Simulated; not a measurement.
# Ca2Sb4O12, a composed functional: a self-consistent calculation at fixed positions

Program: an electronic-structure code (development build), plane waves with its own PAW datasets. The cell is a slab in vacuum. It was generated, and needn't be a real material.

## Input

Lengths are in Å, energies in eV and positions fractional. Keys for the starting density, mixing and convergence are left out.

```yaml
crystal:
  lattice:
    - [5.090554, 0.0, 0.0]
    - [0.108959, 4.976995, 0.0]
    - [0.0, 0.0, 19.129644]
  atoms:
    - { symbol: Ca, position: [0.589744, 0.989173, 0.191891] }
    - { symbol: Ca, position: [0.100901, 0.998285, 0.416166] }
    - { symbol: Sb, position: [0.584478, 0.491558, 0.031496] }
    - { symbol: Sb, position: [0.102956, 0.478049, 0.261439] }
    - { symbol: Sb, position: [0.093516, 0.495513, 0.11169] }
    - { symbol: Sb, position: [0.627906, 0.483921, 0.336249] }
    - { symbol: O, position: [0.886839, 0.285587, 0.052154] }
    - { symbol: O, position: [0.413164, 0.272436, 0.271239] }
    - { symbol: O, position: [0.965025, 0.288604, 0.188672] }
    - { symbol: O, position: [0.492791, 0.280834, 0.419269] }
    - { symbol: O, position: [0.404802, 0.269686, 0.102778] }
    - { symbol: O, position: [0.921043, 0.288978, 0.332577] }
    - { symbol: O, position: [0.227192, 0.691932, 0.185672] }
    - { symbol: O, position: [0.741453, 0.688905, 0.414161] }
    - { symbol: O, position: [0.777451, 0.727268, 0.108528] }
    - { symbol: O, position: [0.297098, 0.706037, 0.331932] }
    - { symbol: O, position: [0.286292, 0.693128, 0.047596] }
    - { symbol: O, position: [0.777115, 0.695365, 0.270898] }
kpoints:
  mp_grid: { grid: [4, 4, 1], shift: [0.0, 0.5, 0.0] }
magnetization:
  spin_polarized: false
scf:
  occupations: { method: methfessel_paxton, width: 0.0375 }
  lower_state_search: "off"
hamiltonian:
  pseudopotentials: { kind: paw }
  xc:
    exchange: { pbe: { weight: 1.0, kappa: 1.264, mu: 0.1897 } }
    correlation: pbesol
basis:
  ecutwfc: 420
```

## Result

- Free energy: -36323.5364 eV per cell, -2017.9742 eV per atom (its zero depends on the PAW datasets)
- Energy extrapolated to zero smearing: -36323.5352 eV per cell
- Valence electrons: 152
- k-points at the start of the run: 8
- Spin: not polarised

Electrons near each atom are the smooth valence density's integral over a sphere (radii in Å: Ca 1.40, Sb 1.40, O 0.95). The spheres may overlap, only waves up to 11 Å⁻¹ are summed, and the values aren't ionic charges.

| Atom | Electrons |
|---|---|
| Ca 1 | 8.59 |
| Ca 2 | 8.36 |
| Sb 3 | 13.93 |
| Sb 4 | 14.72 |
| Sb 5 | 14.82 |
| Sb 6 | 14.90 |
| O 7 | 5.84 |
| O 8 | 5.89 |
| O 9 | 5.93 |
| O 10 | 5.52 |
| O 11 | 5.81 |
| O 12 | 6.00 |
| O 13 | 5.92 |
| O 14 | 5.60 |
| O 15 | 5.75 |
| O 16 | 5.77 |
| O 17 | 5.89 |
| O 18 | 5.93 |

Long-wave Fourier components of the smooth valence density, as its integral over the cell times exp(-iG·r), in electrons:

| h k l | d, Å | Re | Im |
|---|---|---|---|
| 0 0 1 | 19.130 | 19.6 | -104 |
| 0 0 2 | 9.565 | -14.8 | -6.21 |
| 0 0 3 | 6.377 | 19.6 | -27.1 |
| 1 0 0 | 5.089 | -0.54 | 2.02 |
| 0 1 0 | 4.977 | -47.9 | -4.08 |
| 1 0 1 | 4.918 | -1.25 | -7.35 |
| 1 0 -1 | 4.918 | 0.94 | 1.41 |
| 0 1 1 | 4.817 | -20.8 | 31.7 |
| 0 1 -1 | 4.817 | -15.0 | -31.4 |
| 0 0 4 | 4.782 | -8.80 | -21.0 |
| 1 0 2 | 4.493 | -17.5 | -2.43 |
| 1 0 -2 | 4.493 | -1.09 | 12.6 |
| 0 1 2 | 4.415 | 4.64 | 5.80 |
| 0 1 -2 | 4.415 | 2.96 | -4.24 |

This state isn't known to be the ground state.
